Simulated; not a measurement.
# H6K2N2Zr, a composed functional: a self-consistent calculation at fixed positions

Program: an electronic-structure code (development build), plane waves with its own PAW datasets. The cell is a stack of two films. It was generated, and needn't be a real material.

## Input

Lengths are in Å, energies in eV and positions fractional. Keys for the starting density, mixing and convergence are left out.

```yaml
crystal:
  lattice:
    - [3.936226, 0.031863, -0.030332]
    - [-0.715969, 3.370673, -0.012043]
    - [-0.082852, -0.055866, 10.466813]
  atoms:
    - { symbol: H, position: [0.527697, 0.50159, 0.286362] }
    - { symbol: H, position: [0.944852, 0.987181, 0.465389] }
    - { symbol: H, position: [0.920635, 0.452207, 0.468496] }
    - { symbol: H, position: [0.550244, 0.943027, 0.289314] }
    - { symbol: K, position: [0.416604, 0.700877, 0.604985] }
    - { symbol: K, position: [0.086543, 0.210494, 0.153309] }
    - { symbol: "N", position: [0.570007, 0.706248, 0.213012] }
    - { symbol: "N", position: [0.930976, 0.19524, 0.545993] }
    - { symbol: H, position: [0.551813, 0.23335, 0.935234] }
    - { symbol: H, position: [0.854392, 0.936091, 0.838519] }
    - { symbol: Zr, position: [0.223258, 0.638996, 0.890919] }
kpoints:
  mp_grid: { grid: [5, 5, 2], shift: [0.0, 0.0, 0.0] }
magnetization:
  spin_polarized: false
scf:
  occupations: { method: gaussian, width: 0.2253 }
  lower_state_search: "off"
hamiltonian:
  pseudopotentials: { kind: paw }
  xc: { exchange: r2scan, correlation: pbe }
basis:
  ecutwfc: 500
```

## Result

- Free energy: -8143.8070 eV per cell, -740.3461 eV per atom (its zero depends on the PAW datasets)
- Energy extrapolated to zero smearing: -8143.7901 eV per cell
- Valence electrons: 46
- k-points at the start of the run: 26
- Spin: not polarised

Electrons near each atom are the smooth valence density's integral over a sphere (radii in Å: H 0.66, K 1.40, N 1.02, Zr 1.40). The spheres may overlap, only waves up to 11 Å⁻¹ are summed, and the values aren't ionic charges.

| Atom | Electrons |
|---|---|
| H 1 | 0.96 |
| H 2 | 0.84 |
| H 3 | 0.73 |
| H 4 | 0.79 |
| K 5 | 8.00 |
| K 6 | 8.02 |
| N 7 | 5.12 |
| N 8 | 5.00 |
| H 9 | 0.64 |
| H 10 | 0.64 |
| Zr 11 | 9.78 |

Long-wave Fourier components of the smooth valence density, as its integral over the cell times exp(-iG·r), in electrons:

| h k l | d, Å | Re | Im |
|---|---|---|---|
| 0 0 1 | 10.465 | 2.27 | 0.88 |
| 0 0 2 | 5.233 | 1.11 | -6.50 |
| 1 0 0 | 3.857 | 0.77 | -8.14 |
| 1 0 -1 | 3.639 | -2.57 | -5.21 |
| 1 0 1 | 3.598 | 6.75 | -6.85 |
| 0 0 3 | 3.489 | -12.5 | 17.3 |
| 0 1 0 | 3.376 | -3.28 | 4.49 |
| 0 1 -1 | 3.223 | 3.50 | 2.97 |
| 0 1 1 | 3.203 | -7.51 | -2.02 |
| 1 0 -2 | 3.131 | 3.04 | -1.69 |
| 1 0 2 | 3.079 | 5.76 | -0.24 |
| 0 1 -2 | 2.850 | 4.28 | -0.36 |
| 1 -1 0 | 2.837 | 0.37 | 16.6 |
| 0 1 2 | 2.824 | -3.96 | -5.67 |

This state isn't known to be the ground state.
